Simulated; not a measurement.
# Eu2Hg4AuPbTb, PBE: a self-consistent calculation at fixed positions

Program: an electronic-structure code (development build), plane waves with its own PAW datasets. The cell is a stack of two films. It was generated, and needn't be a real material.

## Input

Lengths are in Å, energies in eV and positions fractional. Keys for the starting density, mixing and convergence are left out.

```yaml
crystal:
  lattice:
    - [4.971182, 0.013228, 0.013606]
    - [-2.497046, -4.339058, 0.0178]
    - [0.033755, -0.070478, 12.393654]
  atoms:
    - { symbol: Eu, position: [0.96479, 0.430529, 0.227442] }
    - { symbol: Eu, position: [0.935985, 0.485526, 0.560589] }
    - { symbol: Hg, position: [0.627895, 0.774096, 0.066685] }
    - { symbol: Hg, position: [0.570343, 0.806396, 0.405265] }
    - { symbol: Hg, position: [0.295673, 0.185911, 0.080973] }
    - { symbol: Hg, position: [0.247161, 0.124258, 0.418317] }
    - { symbol: Au, position: [0.960459, 0.156301, 0.805297] }
    - { symbol: Pb, position: [0.326934, 0.771832, 0.735474] }
    - { symbol: Tb, position: [0.61667, 0.430331, 0.890529] }
kpoints:
  mp_grid: { grid: [4, 4, 2], shift: [0.5, 0.5, 0.0] }
magnetization:
  spin_polarized: false
scf:
  occupations: { method: fermi_dirac }
  lower_state_search: "off"
hamiltonian:
  pseudopotentials: { kind: paw }
  xc: pbe
basis:
  ecutwfc: 420
```

## Result

- Free energy: -107769.6721 eV per cell, -11974.4080 eV per atom (its zero depends on the PAW datasets)
- Energy extrapolated to zero smearing: -107768.3121 eV per cell
- Valence electrons: 166
- k-points at the start of the run: 16
- Spin: not polarised

Electrons near each atom are the smooth valence density's integral over a sphere (radii in Å: Eu 1.40, Hg 1.40, Au 1.40, Pb 1.40, Tb 1.40). The spheres may overlap, only waves up to 11 Å⁻¹ are summed, and the values aren't ionic charges.

| Atom | Electrons |
|---|---|
| Eu 1 | 14.65 |
| Eu 2 | 14.73 |
| Hg 3 | 18.71 |
| Hg 4 | 18.61 |
| Hg 5 | 18.75 |
| Hg 6 | 18.62 |
| Au 7 | 17.85 |
| Pb 8 | 12.16 |
| Tb 9 | 16.93 |

Long-wave Fourier components of the smooth valence density, as its integral over the cell times exp(-iG·r), in electrons:

| h k l | d, Å | Re | Im |
|---|---|---|---|
| 0 0 1 | 12.393 | 8.09 | -5.47 |
| 0 0 2 | 6.197 | 12.2 | 14.3 |
| 0 1 0 | 4.332 | -1.79 | -10.1 |
| 1 -1 0 | 4.322 | 11.5 | 10.3 |
| 1 0 0 | 4.302 | -6.81 | -0.91 |
| 0 0 3 | 4.131 | -18.4 | -42.8 |
| 0 1 1 | 4.104 | -1.26 | -15.4 |
| 1 -1 -1 | 4.082 | 24.3 | 6.83 |
| 1 -1 1 | 4.080 | 23.3 | -12.0 |
| 1 0 1 | 4.077 | -20.1 | 19.2 |
| 0 1 -1 | 4.075 | -7.16 | -5.27 |
| 1 0 -1 | 4.051 | -7.39 | 1.83 |
| 0 1 2 | 3.570 | 11.5 | 15.1 |
| 1 0 2 | 3.551 | -30.1 | -9.23 |

This state isn't known to be the ground state.
